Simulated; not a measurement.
# F6Cs2Co, PBE: a self-consistent calculation at fixed positions

Program: an electronic-structure code (development build), plane waves with its own PAW datasets. The cell is a known structure type with other elements put in, at an estimated volume. It was generated, and needn't be a real material.

## Input

Lengths are in Å, energies in eV and positions fractional. Keys for the starting density, mixing and convergence are left out.

```yaml
crystal:
  lattice:
    - [0.0, 4.314208, 4.314208]
    - [4.314208, 0.0, 4.314208]
    - [4.314208, 4.314208, 0.0]
  atoms:
    - { symbol: F, position: [0.805, 0.195, 0.195] }
    - { symbol: F, position: [0.195, 0.805, 0.195] }
    - { symbol: F, position: [0.195, 0.805, 0.805] }
    - { symbol: F, position: [0.805, 0.195, 0.805] }
    - { symbol: F, position: [0.195, 0.195, 0.805] }
    - { symbol: F, position: [0.805, 0.805, 0.195] }
    - { symbol: Cs, position: [0.25, 0.25, 0.25] }
    - { symbol: Cs, position: [0.75, 0.75, 0.75] }
    - { symbol: Co, position: [0.0, 0.0, 0.0] }
kpoints:
  mp_grid: { grid: [4, 4, 4], shift: [0.0, 0.0, 0.0] }
magnetization:
  spin_polarized: false
scf:
  occupations: { method: cold, width: 0.0259 }
  lower_state_search: "off"
hamiltonian:
  pseudopotentials: { kind: paw }
  xc: pbe
basis:
  ecutwfc: 420
```

## Result

- Free energy: -21320.3936 eV per cell, -2368.9326 eV per atom (its zero depends on the PAW datasets)
- Energy extrapolated to zero smearing: -21320.3949 eV per cell
- Valence electrons: 77
- k-points at the start of the run: 8
- Spin: not polarised

Electrons near each atom are the smooth valence density's integral over a sphere (radii in Å: F 0.96, Cs 1.40, Co 1.39). The spheres may overlap, only waves up to 11 Å⁻¹ are summed, and the values aren't ionic charges.

| Atom | Electrons |
|---|---|
| F 1 | 6.78 |
| F 2 | 6.78 |
| F 3 | 6.78 |
| F 4 | 6.78 |
| F 5 | 6.78 |
| F 6 | 6.78 |
| Cs 7 | 6.72 |
| Cs 8 | 6.72 |
| Co 9 | 21.21 |

Long-wave Fourier components of the smooth valence density, as its integral over the cell times exp(-iG·r), in electrons:

| h k l | d, Å | Re | Im |
|---|---|---|---|
| 0 0 1 | 4.982 | 27.8 | 0.00 |
| 0 1 0 | 4.982 | 27.8 | 0.00 |
| 1 0 0 | 4.982 | 27.8 | 0.00 |
| 1 1 1 | 4.982 | 27.8 | 0.00 |
| 0 1 1 | 4.314 | 19.3 | 0.00 |
| 1 0 1 | 4.314 | 19.3 | 0.00 |
| 1 1 0 | 4.314 | 19.3 | 0.00 |
| 0 1 -1 | 3.051 | 12.6 | 0.00 |
| 1 0 -1 | 3.051 | 12.6 | 0.00 |
| 1 1 2 | 3.051 | 12.6 | 0.00 |
| 1 -1 0 | 3.051 | 12.6 | 0.00 |
| 1 2 1 | 3.051 | 12.6 | 0.00 |
| 2 1 1 | 3.051 | 12.6 | 0.00 |
| 0 1 2 | 2.602 | 9.52 | 0.00 |

This state isn't known to be the ground state.
